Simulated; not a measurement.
# Fe2Be2O2, PBE0: a self-consistent calculation at fixed positions

Program: an electronic-structure code (development build), plane waves with its own PAW datasets. The cell is a known structure type with other elements put in, at an estimated volume. It was generated, and needn't be a real material.

## Input

Lengths are in Å, energies in eV and positions fractional. Keys for the starting density, mixing and convergence are left out.

```yaml
crystal:
  lattice:
    - [3.14982485, 0.0, 0.0]
    - [0.0, 6.42564274, 0.0]
    - [0.0, 0.0, 2.77184575]
  atoms:
    - { symbol: Fe, position: [0.0, 0.097, 0.5], spin: 4.0 }
    - { symbol: Fe, position: [0.5, 0.903, 0.0], spin: 4.0 }
    - { symbol: Be, position: [0.0, 0.305, 0.0] }
    - { symbol: Be, position: [0.5, 0.695, 0.5] }
    - { symbol: O, position: [0.0, 0.917, 0.0] }
    - { symbol: O, position: [0.5, 0.083, 0.5] }
kpoints:
  mp_grid: { grid: [6, 3, 6], shift: [0, 0, 0] }
magnetization:
  spin_polarized: true
scf:
  occupations: { method: fermi_dirac }
hamiltonian:
  pseudopotentials: { kind: paw }
  xc: pbe0
basis:
  ecutwfc: 420
```

## Result

- Free energy: -10263.9904 eV per cell, -1710.6651 eV per atom (its zero depends on the PAW datasets)
- Energy extrapolated to zero smearing: -10263.9860 eV per cell
- Valence electrons: 48
- k-points at the start of the run: 32
- Spin: collinear
- Total spin moment of the cell: about 5.0 μB

Electrons near each atom are the smooth valence density's integral over a sphere (radii in Å: Fe 1.40, Be 1.31, O 0.95). The spheres may overlap, only waves up to 11 Å⁻¹ are summed, and the values aren't ionic charges. The spin moments are the program's own, from other spheres that don't overlap.

| Atom | Electrons | Spin moment, μB |
|---|---|---|
| Fe 1 | 19.88 | 1.93 |
| Fe 2 | 19.88 | 1.93 |
| Be 3 | 2.35 | -0.03 |
| Be 4 | 2.35 | -0.03 |
| O 5 | 6.42 | 0.28 |
| O 6 | 6.42 | 0.28 |

Long-wave Fourier components of the smooth valence density, as its integral over the cell times exp(-iG·r), in electrons:

| h k l | d, Å | Re | Im |
|---|---|---|---|
| 0 1 0 | 6.426 | 32.7 | 0.00 |
| 0 2 0 | 3.213 | 11.4 | 0.00 |
| 1 1 0 | 2.828 | 0.00 | -9.63 |
| 1 -1 0 | 2.828 | 0.00 | 9.63 |
| 0 1 1 | 2.545 | 0.00 | 15.4 |
| 0 1 -1 | 2.545 | 0.00 | 15.4 |
| 1 2 0 | 2.249 | 0.00 | -11.5 |
| 1 -2 0 | 2.249 | 0.00 | 11.5 |
| 0 3 0 | 2.142 | -4.59 | 0.00 |
| 0 2 1 | 2.099 | 0.00 | 21.9 |
| 0 2 -1 | 2.099 | 0.00 | 21.9 |
| 1 0 1 | 2.081 | -10.9 | 0.00 |
| 1 0 -1 | 2.081 | -10.9 | 0.00 |
| 1 1 1 | 1.980 | -8.28 | 0.00 |

This state isn't known to be the ground state. A hybrid can settle in a wrong state on a partly filled d or f shell, so these values are doubtful.
